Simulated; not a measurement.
# Br2O, r2SCANh: a self-consistent calculation at fixed positions

Program: an electronic-structure code (development build), plane waves with its own PAW datasets. The system is an isolated atom, molecule or cluster in a periodic box.

## Input

Lengths are in Å, energies in eV and positions fractional. Keys for the starting density, mixing and convergence are left out.

```yaml
crystal:
  lattice:
    - [12.88361, 0.0, 0.0]
    - [0.0, 11.228678, 0.0]
    - [0.0, 0.0, 13.906818]
  atoms:
    - { symbol: Br, position: [0.572771179, 0.509720278, 0.507700713] }
    - { symbol: Br, position: [0.427228821, 0.490195692, 0.395795024] }
    - { symbol: O, position: [0.539727012, 0.509804308, 0.604204976] }
kpoints:
  mp_grid: { grid: [1, 1, 1], shift: [0, 0, 0] }
magnetization:
  spin_polarized: false
scf:
  occupations: { method: gaussian, width: 0.066 }
hamiltonian:
  pseudopotentials: { kind: paw }
  xc: r2scanh
basis:
  ecutwfc: 500
```

## Result

- Free energy: -6147.3982 eV per cell, -2049.1327 eV per atom (its zero depends on the PAW datasets)
- Valence electrons: 20
- k-points at the start of the run: 1
- Spin: not polarised

Electrons near each atom are the smooth valence density's integral over a sphere (radii in Å: Br 1.40, O 0.95). The spheres may overlap, only waves up to 11 Å⁻¹ are summed, and the values aren't ionic charges.

| Atom | Electrons |
|---|---|
| Br 1 | 7.91 |
| Br 2 | 6.00 |
| O 3 | 6.07 |

Long-wave Fourier components of the smooth valence density, as its integral over the cell times exp(-iG·r), in electrons:

| h k l | d, Å | Re | Im |
|---|---|---|---|
| 0 0 1 | 13.907 | -16.6 | -0.12 |
| 1 0 0 | 12.884 | -17.7 | 1.30 |
| 0 1 0 | 11.229 | -18.9 | 0.34 |
| 1 0 1 | 9.451 | 12.0 | -1.80 |
| 1 0 -1 | 9.451 | 17.4 | -1.31 |
| 0 1 1 | 8.736 | 15.2 | -0.39 |
| 0 1 -1 | 8.736 | 16.1 | -0.29 |
| 1 1 0 | 8.465 | 16.3 | -1.60 |
| 1 -1 0 | 8.465 | 17.1 | -0.94 |
| 1 1 1 | 7.231 | -10.5 | 2.23 |
| 1 1 -1 | 7.231 | -16.5 | 1.40 |
| 1 -1 1 | 7.231 | -12.1 | 1.52 |
| 1 -1 -1 | 7.231 | -16.3 | 0.82 |
| 0 0 2 | 6.953 | 8.61 | -0.31 |

This state isn't known to be the ground state.
